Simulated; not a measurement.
# Fe4Sb8, a composed functional: a self-consistent calculation at fixed positions

Program: an electronic-structure code (development build), plane waves with its own PAW datasets. The cell is strained, with displaced atoms. It was generated, and needn't be a real material.

## Input

Lengths are in Å, energies in eV and positions fractional. Keys for the starting density, mixing and convergence are left out.

```yaml
crystal:
  lattice:
    - [5.874432, -0.03185, -0.047808]
    - [-0.061905, 6.480636, 2.952804]
    - [-0.052413, -0.181008, 6.275719]
  atoms:
    - { symbol: Fe, position: [0.980297, 0.018363, 0.987554] }
    - { symbol: Fe, position: [0.973655, 0.014736, 0.490103] }
    - { symbol: Fe, position: [0.492455, 0.505048, 0.995414] }
    - { symbol: Fe, position: [0.48995, 0.515078, 0.49404] }
    - { symbol: Sb, position: [0.193288, 0.321133, 0.344244] }
    - { symbol: Sb, position: [0.195489, 0.345935, 0.854087] }
    - { symbol: Sb, position: [0.807628, 0.644471, 0.187555] }
    - { symbol: Sb, position: [0.810112, 0.648135, 0.685567] }
    - { symbol: Sb, position: [0.28528, 0.883303, 0.302879] }
    - { symbol: Sb, position: [0.305121, 0.843242, 0.807602] }
    - { symbol: Sb, position: [0.686277, 0.156933, 0.205772] }
    - { symbol: Sb, position: [0.688569, 0.1202, 0.692544] }
kpoints:
  mp_grid: { grid: [3, 3, 3], shift: [0.0, 0.0, 0.5] }
magnetization:
  spin_polarized: false
scf:
  occupations: { method: fermi_dirac }
  lower_state_search: "off"
hamiltonian:
  pseudopotentials: { kind: paw }
  xc: { exchange: b88, correlation: pbe }
basis:
  ecutwfc: 420
```

## Result

- Free energy: -69990.8406 eV per cell, -5832.5701 eV per atom (its zero depends on the PAW datasets)
- Energy extrapolated to zero smearing: -69990.7126 eV per cell
- Valence electrons: 184
- k-points at the start of the run: 14
- Spin: not polarised

Electrons near each atom are the smooth valence density's integral over a sphere (radii in Å: Fe 1.40, Sb 1.40). The spheres may overlap, only waves up to 11 Å⁻¹ are summed, and the values aren't ionic charges.

| Atom | Electrons |
|---|---|
| Fe 1 | 15.99 |
| Fe 2 | 16.29 |
| Fe 3 | 16.03 |
| Fe 4 | 15.70 |
| Sb 5 | 13.22 |
| Sb 6 | 13.24 |
| Sb 7 | 13.16 |
| Sb 8 | 13.19 |
| Sb 9 | 13.20 |
| Sb 10 | 13.16 |
| Sb 11 | 13.26 |
| Sb 12 | 13.29 |

Long-wave Fourier components of the smooth valence density, as its integral over the cell times exp(-iG·r), in electrons:

| h k l | d, Å | Re | Im |
|---|---|---|---|
| 0 1 0 | 6.563 | 4.67 | -3.20 |
| 1 0 0 | 5.873 | 0.80 | 1.58 |
| 0 0 1 | 5.786 | -0.16 | -0.86 |
| 0 1 1 | 5.534 | -8.32 | -1.25 |
| 1 -1 0 | 4.402 | 37.9 | 5.52 |
| 1 1 0 | 4.352 | 32.8 | -0.43 |
| 1 0 -1 | 4.144 | 0.27 | -1.23 |
| 1 0 1 | 4.100 | -0.73 | -2.71 |
| 1 -1 -1 | 4.068 | 5.90 | 1.40 |
| 1 1 1 | 3.989 | -2.63 | -0.67 |
| 0 1 -1 | 3.688 | 1.30 | 0.50 |
| 0 2 1 | 3.495 | -1.20 | 5.14 |
| 0 2 0 | 3.281 | 27.3 | -10.2 |
| 0 1 2 | 3.134 | 0.53 | -3.95 |

This state isn't known to be the ground state.
